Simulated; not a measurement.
# Cu4Si2Mg2S8, a composed functional +U: a self-consistent calculation at fixed positions

Program: an electronic-structure code (development build), plane waves with its own PAW datasets. The cell is strained, with displaced atoms. It was generated, and needn't be a real material.

## Input

Lengths are in Å, energies in eV and positions fractional. Keys for the starting density, mixing and convergence are left out.

```yaml
crystal:
  lattice:
    - [7.588526, -0.025103, -0.072024]
    - [-0.021402, 6.623254, -0.093482]
    - [-0.058844, -0.089582, 6.601641]
  atoms:
    - { symbol: Cu, position: [0.266326, 0.181301, 0.493164] }
    - { symbol: Cu, position: [0.222947, 0.86362, 0.004552] }
    - { symbol: Cu, position: [0.737453, 0.193838, 0.510927] }
    - { symbol: Cu, position: [0.741324, 0.843722, 0.993427] }
    - { symbol: Si, position: [0.992068, 0.339659, 0.011837] }
    - { symbol: Si, position: [0.466683, 0.702732, 0.503581] }
    - { symbol: Mg, position: [0.007024, 0.628186, 0.50548] }
    - { symbol: Mg, position: [0.493653, 0.360205, 0.986898] }
    - { symbol: S, position: [0.239384, 0.175385, 0.136871] }
    - { symbol: S, position: [0.279913, 0.830911, 0.611563] }
    - { symbol: S, position: [0.761509, 0.233747, 0.114049] }
    - { symbol: S, position: [0.744166, 0.831971, 0.611834] }
    - { symbol: S, position: [0.9814, 0.312284, 0.656493] }
    - { symbol: S, position: [0.504482, 0.70645, 0.182363] }
    - { symbol: S, position: [0.985058, 0.630864, 0.118884] }
    - { symbol: S, position: [0.497683, 0.357714, 0.648276] }
kpoints:
  mp_grid: { grid: [3, 3, 3], shift: [0.5, 0.5, 0.5] }
magnetization:
  spin_polarized: false
scf:
  occupations: { method: fermi_dirac }
  lower_state_search: "off"
hamiltonian:
  pseudopotentials: { kind: paw }
  xc: { exchange: r2scan, correlation: pbe }
  hubbard:
    projectors: all-electron-ortho-atomic
    sites: [{ species: Cu, l: d, u_eff: 3.06 }]
basis:
  ecutwfc: 500
```

## Result

- Free energy: -38909.4503 eV per cell, -2431.8406 eV per atom (its zero depends on the PAW datasets)
- Energy extrapolated to zero smearing: -38909.4503 eV per cell
- Valence electrons: 152
- k-points at the start of the run: 14
- Spin: not polarised

Electrons near each atom are the smooth valence density's integral over a sphere (radii in Å: Cu 1.40, Si 1.40, Mg 1.40, S 1.32). The spheres may overlap, only waves up to 11 Å⁻¹ are summed, and the values aren't ionic charges.

| Atom | Electrons |
|---|---|
| Cu 1 | 18.47 |
| Cu 2 | 18.38 |
| Cu 3 | 18.55 |
| Cu 4 | 18.27 |
| Si 5 | 3.92 |
| Si 6 | 4.07 |
| Mg 7 | 8.97 |
| Mg 8 | 9.16 |
| S 9 | 5.47 |
| S 10 | 5.79 |
| S 11 | 5.59 |
| S 12 | 5.38 |
| S 13 | 5.50 |
| S 14 | 5.48 |
| S 15 | 5.59 |
| S 16 | 5.48 |

Eigenvalues of the Hubbard occupation matrices (for one spin):

- Cu 1 3d: 0.98 0.99 0.99 0.99 0.99
- Cu 2 3d: 0.98 0.99 0.99 0.99 0.99
- Cu 3 3d: 0.98 0.98 0.99 0.99 0.99
- Cu 4 3d: 0.99 0.99 0.99 0.99 1.00

Long-wave Fourier components of the smooth valence density, as its integral over the cell times exp(-iG·r), in electrons:

| h k l | d, Å | Re | Im |
|---|---|---|---|
| 1 0 0 | 7.587 | -1.70 | 0.42 |
| 0 1 0 | 6.621 | 18.6 | -5.56 |
| 0 0 1 | 6.599 | -0.66 | 1.19 |
| 1 0 -1 | 5.026 | -0.61 | 2.03 |
| 1 -1 0 | 5.006 | -1.93 | -13.6 |
| 1 1 0 | 4.972 | -1.85 | 5.22 |
| 1 0 1 | 4.934 | -7.81 | 0.62 |
| 0 1 -1 | 4.740 | 3.84 | 38.3 |
| 0 1 1 | 4.610 | 7.55 | 38.4 |
| 1 1 -1 | 4.035 | 11.5 | -4.10 |
| 1 -1 1 | 4.005 | 11.1 | -1.62 |
| 1 -1 -1 | 3.971 | 13.1 | -1.65 |
| 1 1 1 | 3.909 | 3.38 | 1.28 |
| 2 0 0 | 3.794 | -43.9 | -2.91 |

This state isn't known to be the ground state.
